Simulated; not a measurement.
# Ce2As2, LDA: a self-consistent calculation at fixed positions

Program: an electronic-structure code (development build), plane waves with its own PAW datasets. The cell is a slab in vacuum. It was generated, and needn't be a real material.

## Input

Lengths are in Å, energies in eV and positions fractional. Keys for the starting density, mixing and convergence are left out.

```yaml
crystal:
  lattice:
    - [4.27051, 0.0, 0.0]
    - [-2.347059, -3.95159, 0.0]
    - [0.0, 0.0, 14.589866]
  atoms:
    - { symbol: Ce, position: [0.021181, 0.871739, 0.053495], spin: 1.0 }
    - { symbol: Ce, position: [0.417866, 0.65282, 0.290274], spin: 1.0 }
    - { symbol: As, position: [0.694038, 0.214787, 0.189694] }
    - { symbol: As, position: [0.007985, 0.848246, 0.396138] }
kpoints:
  mp_grid: { grid: [5, 5, 1], shift: [0.0, 0.5, 0.0] }
magnetization:
  spin_polarized: true
scf:
  occupations: { method: fermi_dirac }
hamiltonian:
  pseudopotentials: { kind: paw }
  xc: lda
basis:
  ecutwfc: 420
```

## Result

- Free energy: -22342.6521 eV per cell, -5585.6630 eV per atom (its zero depends on the PAW datasets)
- Energy extrapolated to zero smearing: -22342.4192 eV per cell
- Valence electrons: 54
- k-points at the start of the run: 13
- Spin: collinear
- Total spin moment of the cell: about 1.8 μB

Electrons near each atom are the smooth valence density's integral over a sphere (radii in Å: Ce 1.40, As 1.40). The spheres may overlap, only waves up to 11 Å⁻¹ are summed, and the values aren't ionic charges. The spin moments are the program's own, from other spheres that don't overlap.

| Atom | Electrons | Spin moment, μB |
|---|---|---|
| Ce 1 | 9.24 | 1.30 |
| Ce 2 | 9.42 | 0.07 |
| As 3 | 14.13 | -0.01 |
| As 4 | 13.95 | -0.01 |

Long-wave Fourier components of the smooth valence density, as its integral over the cell times exp(-iG·r), in electrons:

| h k l | d, Å | Re | Im |
|---|---|---|---|
| 0 0 1 | 14.590 | 1.53 | -37.5 |
| 0 0 2 | 7.295 | -7.44 | 2.37 |
| 0 0 3 | 4.863 | 2.93 | -7.49 |
| 0 1 0 | 3.952 | 10.2 | 8.24 |
| 1 -1 0 | 3.840 | -1.06 | -9.98 |
| 0 1 1 | 3.814 | 2.51 | -13.2 |
| 0 1 -1 | 3.814 | -1.24 | -4.27 |
| 1 -1 1 | 3.713 | -8.75 | 5.96 |
| 1 -1 -1 | 3.713 | -2.82 | -4.18 |
| 1 0 0 | 3.672 | 8.02 | 6.39 |
| 0 0 4 | 3.647 | -4.63 | 5.74 |
| 1 0 1 | 3.561 | 2.86 | 4.07 |
| 1 0 -1 | 3.561 | -9.95 | 4.49 |
| 0 1 2 | 3.475 | -10.1 | 9.62 |

This state isn't known to be the ground state. An open f shell has many self-consistent states, and a run often ends in a higher one.
